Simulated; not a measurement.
# Na4O8Cr2, r2SCAN +U: a self-consistent calculation at fixed positions

Program: an electronic-structure code (development build), plane waves with its own PAW datasets. The cell is disordered. It was generated, and needn't be a real material.

## Input

Lengths are in Å, energies in eV and positions fractional. Keys for the starting density, mixing and convergence are left out.

```yaml
crystal:
  lattice:
    - [5.758242, -0.28106, 0.810683]
    - [-0.237841, 5.909586, -0.561885]
    - [-0.70304, 0.162139, 5.828888]
  atoms:
    - { symbol: Na, position: [0.737098, 0.395401, 0.362537] }
    - { symbol: Na, position: [0.842782, 0.875729, 0.52125] }
    - { symbol: O, position: [0.055047, 0.190198, 0.35574] }
    - { symbol: O, position: [0.878395, 0.215338, 0.761955] }
    - { symbol: O, position: [0.200626, 0.13364, 0.72509] }
    - { symbol: O, position: [0.595373, 0.309967, 0.745951] }
    - { symbol: O, position: [0.45307, 0.253015, 0.031828] }
    - { symbol: O, position: [0.637002, 0.8103, 0.106671] }
    - { symbol: O, position: [0.085962, 0.375365, 0.603254] }
    - { symbol: O, position: [0.726521, 0.158926, 0.014801] }
    - { symbol: Na, position: [0.128934, 0.467608, 0.015236] }
    - { symbol: Na, position: [0.374504, 0.996257, 0.357987] }
    - { symbol: Cr, position: [0.403075, 0.61845, 0.629896] }
    - { symbol: Cr, position: [0.002687, 0.92266, 0.989229] }
kpoints:
  mp_grid: { grid: [3, 3, 3], shift: [0.0, 0.0, 0.0] }
magnetization:
  spin_polarized: false
scf:
  occupations: { method: fermi_dirac, width: 0.0224 }
  lower_state_search: "off"
hamiltonian:
  pseudopotentials: { kind: paw }
  xc: r2scan
  hubbard:
    projectors: all-electron-ortho-atomic
    sites: [{ species: Cr, l: d, u_eff: 1.44 }]
basis:
  ecutwfc: 500
```

## Result

- Free energy: -17234.2648 eV per cell, -1231.0189 eV per atom (its zero depends on the PAW datasets)
- Energy extrapolated to zero smearing: -17234.2622 eV per cell
- Valence electrons: 112
- k-points at the start of the run: 14
- Spin: not polarised

Electrons near each atom are the smooth valence density's integral over a sphere (radii in Å: Na 1.40, O 0.95, Cr 1.40). The spheres may overlap, only waves up to 11 Å⁻¹ are summed, and the values aren't ionic charges.

| Atom | Electrons |
|---|---|
| Na 1 | 8.37 |
| Na 2 | 8.33 |
| O 3 | 5.46 |
| O 4 | 5.42 |
| O 5 | 5.40 |
| O 6 | 5.37 |
| O 7 | 5.34 |
| O 8 | 5.40 |
| O 9 | 5.43 |
| O 10 | 5.41 |
| Na 11 | 8.32 |
| Na 12 | 8.39 |
| Cr 13 | 12.71 |
| Cr 14 | 12.74 |

Eigenvalues of the Hubbard occupation matrices (for one spin):

- Cr 13 3d: 0.06 0.13 0.30 0.94 0.96
- Cr 14 3d: 0.11 0.14 0.28 0.80 0.97

Long-wave Fourier components of the smooth valence density, as its integral over the cell times exp(-iG·r), in electrons:

| h k l | d, Å | Re | Im |
|---|---|---|---|
| 0 1 0 | 5.900 | 7.36 | -15.6 |
| 0 0 1 | 5.862 | 0.61 | 7.96 |
| 1 0 0 | 5.792 | 7.02 | 0.98 |
| 1 -1 0 | 4.356 | 8.73 | 9.87 |
| 0 1 -1 | 4.289 | 3.97 | 4.76 |
| 1 0 1 | 4.146 | 13.4 | 3.71 |
| 1 0 -1 | 4.095 | 0.99 | 0.19 |
| 0 1 1 | 4.039 | 10.5 | -10.6 |
| 1 1 0 | 3.941 | 11.2 | -0.36 |
| 1 -1 1 | 3.590 | -10.4 | 2.07 |
| 1 -1 -1 | 3.410 | 9.29 | -10.8 |
| 1 1 -1 | 3.320 | 6.93 | 5.74 |
| 1 1 1 | 3.224 | -6.64 | 32.2 |
| 0 2 0 | 2.950 | 0.84 | 11.7 |

This state isn't known to be the ground state.
